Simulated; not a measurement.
# CsF, r2SCAN: a self-consistent calculation at fixed positions

Program: an electronic-structure code (development build), plane waves with its own PAW datasets. The cell is a known structure type with other elements put in, then strained and with its atoms displaced. It was generated, and needn't be a real material.

## Input

Lengths are in Å, energies in eV and positions fractional. Keys for the starting density, mixing and convergence are left out.

```yaml
crystal:
  lattice:
    - [-0.08962, 2.921324, 2.823253]
    - [2.850729, -0.089578, 2.823211]
    - [2.794602, 2.865154, -0.033451]
  atoms:
    - { symbol: Cs, position: [0.972038, 0.997088, 0.002679] }
    - { symbol: F, position: [0.58352, 0.510347, 0.439898] }
kpoints:
  mp_grid: { grid: [5, 5, 6], shift: [0.5, 0.5, 0.5] }
magnetization:
  spin_polarized: false
scf:
  occupations: { method: cold, width: 0.017 }
  lower_state_search: "off"
hamiltonian:
  pseudopotentials: { kind: paw }
  xc: r2scan
basis:
  ecutwfc: 500
```

## Result

- Free energy: -6498.2039 eV per cell, -3249.1020 eV per atom (its zero depends on the PAW datasets)
- Energy extrapolated to zero smearing: -6498.2039 eV per cell
- Valence electrons: 16
- k-points at the start of the run: 75
- Spin: not polarised

Electrons near each atom are the smooth valence density's integral over a sphere (radii in Å: Cs 1.40, F 0.96). The spheres may overlap, only waves up to 11 Å⁻¹ are summed, and the values aren't ionic charges.

| Atom | Electrons |
|---|---|
| Cs 1 | 6.75 |
| F 2 | 6.74 |

Long-wave Fourier components of the smooth valence density, as the integral over the cell of the density times exp(-iG·r), in electrons:

| h k l | d, Å | Re | Im |
|---|---|---|---|
| 1 0 0 | 3.381 | -1.46 | 3.59 |
| 0 1 0 | 3.380 | -2.20 | 0.44 |
| 0 0 1 | 3.297 | -1.88 | -2.20 |
| 1 1 1 | 3.245 | -2.27 | 1.82 |
| 1 0 1 | 2.935 | 8.33 | -0.36 |
| 0 1 1 | 2.865 | 7.93 | 1.69 |
| 1 1 0 | 2.840 | 7.16 | -2.52 |
| 1 -1 0 | 2.104 | 4.62 | -1.75 |
| 0 1 -1 | 2.053 | 4.45 | -1.75 |
| 1 0 -1 | 2.029 | 3.17 | -3.08 |
| 2 1 1 | 2.029 | 3.63 | -2.51 |
| 1 2 1 | 2.005 | 4.45 | -0.99 |
| 1 1 2 | 2.000 | 4.52 | 0.75 |
| 1 -1 1 | 1.790 | -3.34 | 0.33 |

This state isn't known to be the ground state.
